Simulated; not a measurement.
# Co4Dy2, a composed functional: a self-consistent calculation at fixed positions

Program: an electronic-structure code (development build), plane waves with its own PAW datasets. The cell is a known structure type with other elements put in, at an estimated volume. It was generated, and needn't be a real material.

## Input

Lengths are in Å, energies in eV and positions fractional. Keys for the starting density, mixing and convergence are left out.

```yaml
crystal:
  lattice:
    - [0.0, 3.641921, 3.641921]
    - [3.641921, 0.0, 3.641921]
    - [3.641921, 3.641921, 0.0]
  atoms:
    - { symbol: Co, position: [0.625, 0.625, 0.625] }
    - { symbol: Co, position: [0.125, 0.625, 0.625] }
    - { symbol: Co, position: [0.625, 0.625, 0.125] }
    - { symbol: Co, position: [0.625, 0.125, 0.625] }
    - { symbol: Dy, position: [0.0, 0.0, 0.0] }
    - { symbol: Dy, position: [0.25, 0.25, 0.25] }
kpoints:
  mp_grid: { grid: [3, 3, 3], shift: [0, 0, 0] }
magnetization:
  spin_polarized: false
scf:
  occupations: { method: cold, width: 0.0894 }
hamiltonian:
  pseudopotentials: { kind: paw }
  xc:
    exchange: pbe
    correlation: pbe
    exx: { coeff: 0.187, omega: 0.236 }
basis:
  ecutwfc: 420
```

## Result

The hybrid ran on the mesh above. Its free energy and density were then corrected to a 4×4×4 mesh, by adding the change that a PBE run showed between the two meshes.

- Free energy: -41695.7329 eV per cell, -6949.2888 eV per atom (its zero depends on the PAW datasets)
- Valence electrons: 108
- Spin: not polarised

Electrons near each atom are the smooth valence density's integral over a sphere (radii in Å: Co 1.39, Dy 1.40). The spheres may overlap, only waves up to 11 Å⁻¹ are summed, and the values aren't ionic charges.

| Atom | Electrons |
|---|---|
| Co 1 | 16.71 |
| Co 2 | 16.71 |
| Co 3 | 16.71 |
| Co 4 | 16.71 |
| Dy 5 | 18.06 |
| Dy 6 | 18.06 |

Long-wave Fourier components of the smooth valence density, as its integral over the cell times exp(-iG·r), in electrons:

| h k l | d, Å | Re | Im |
|---|---|---|---|
| 0 0 1 | 4.205 | -5.12 | 5.12 |
| 0 1 0 | 4.205 | -5.12 | 5.12 |
| 1 0 0 | 4.205 | -5.12 | 5.12 |
| 1 1 1 | 4.205 | -5.12 | -5.12 |
| 0 1 -1 | 2.575 | 22.4 | 0.00 |
| 1 0 -1 | 2.575 | 22.4 | 0.00 |
| 1 1 2 | 2.575 | 22.4 | 0.00 |
| 1 2 1 | 2.575 | 22.4 | 0.00 |
| 1 -1 0 | 2.575 | 22.4 | 0.00 |
| 2 1 1 | 2.575 | 22.4 | 0.00 |
| 0 1 2 | 2.196 | 24.3 | 24.3 |
| 0 2 1 | 2.196 | 24.3 | 24.3 |
| 1 0 2 | 2.196 | 24.3 | 24.3 |
| 1 1 -1 | 2.196 | 24.3 | -24.3 |

This state isn't known to be the ground state.
